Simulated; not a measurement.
# PrFeSi2, r2SCAN: a self-consistent calculation at fixed positions

Program: an electronic-structure code (development build), plane waves with its own PAW datasets. The cell is a crystal's, with a point defect. It was generated, and needn't be a real material.

## Input

Lengths are in Å, energies in eV and positions fractional. Keys for the starting density, mixing and convergence are left out.

```yaml
crystal:
  lattice:
    - [-0.040888, 3.954399, 0.02226]
    - [3.968627, -0.040888, -0.005522]
    - [1.971114, 1.927551, -5.251202]
  atoms:
    - { symbol: Pr, position: [0.987971, 0.98477, 0.015618] }
    - { symbol: Fe, position: [0.75349, 0.242199, 0.502404] }
    - { symbol: Si, position: [0.401068, 0.410916, 0.221228] }
    - { symbol: Si, position: [0.598323, 0.615757, 0.773434] }
kpoints:
  mp_grid: { grid: [5, 5, 4], shift: [0.0, 0.5, 0.5] }
magnetization:
  spin_polarized: false
scf:
  occupations: { method: fermi_dirac }
  lower_state_search: standard
hamiltonian:
  pseudopotentials: { kind: paw }
  xc: r2scan
basis:
  ecutwfc: 500
```

## Result

- Free energy: -12711.0495 eV per cell, -3177.7624 eV per atom (its zero depends on the PAW datasets)
- Energy extrapolated to zero smearing: -12710.8418 eV per cell
- Valence electrons: 37
- k-points at the start of the run: 50
- Spin: not polarised

Electrons near each atom are the smooth valence density's integral over a sphere (radii in Å: Pr 1.40, Fe 1.40, Si 1.40). The spheres may overlap, only waves up to 11 Å⁻¹ are summed, and the values aren't ionic charges.

| Atom | Electrons |
|---|---|
| Pr 1 | 10.42 |
| Fe 2 | 15.60 |
| Si 3 | 3.47 |
| Si 4 | 3.42 |

Long-wave Fourier components of the smooth valence density, as the integral over the cell of the density times exp(-iG·r), in electrons:

| h k l | d, Å | Re | Im |
|---|---|---|---|
| 0 0 1 | 5.259 | -3.88 | -0.71 |
| 0 1 1 | 3.716 | 4.22 | 12.9 |
| 1 0 0 | 3.715 | 4.56 | 13.3 |
| 0 1 0 | 3.709 | 4.96 | -11.7 |
| 1 0 1 | 3.687 | 4.22 | -12.9 |
| 1 -1 0 | 2.830 | -4.32 | 0.83 |
| 1 1 1 | 2.772 | -4.57 | 0.10 |
| 1 0 -1 | 2.638 | 4.92 | -9.68 |
| 0 1 2 | 2.631 | 5.41 | -10.9 |
| 0 0 2 | 2.630 | 13.7 | -1.26 |
| 0 1 -1 | 2.624 | 4.27 | 11.2 |
| 1 0 2 | 2.609 | 5.64 | 9.83 |
| 1 -1 -1 | 2.502 | 14.4 | -0.20 |
| 1 -1 1 | 2.482 | 14.2 | -1.29 |

This state isn't known to be the ground state. Spin polarisation was switched off, and a magnetic state may lie much lower.
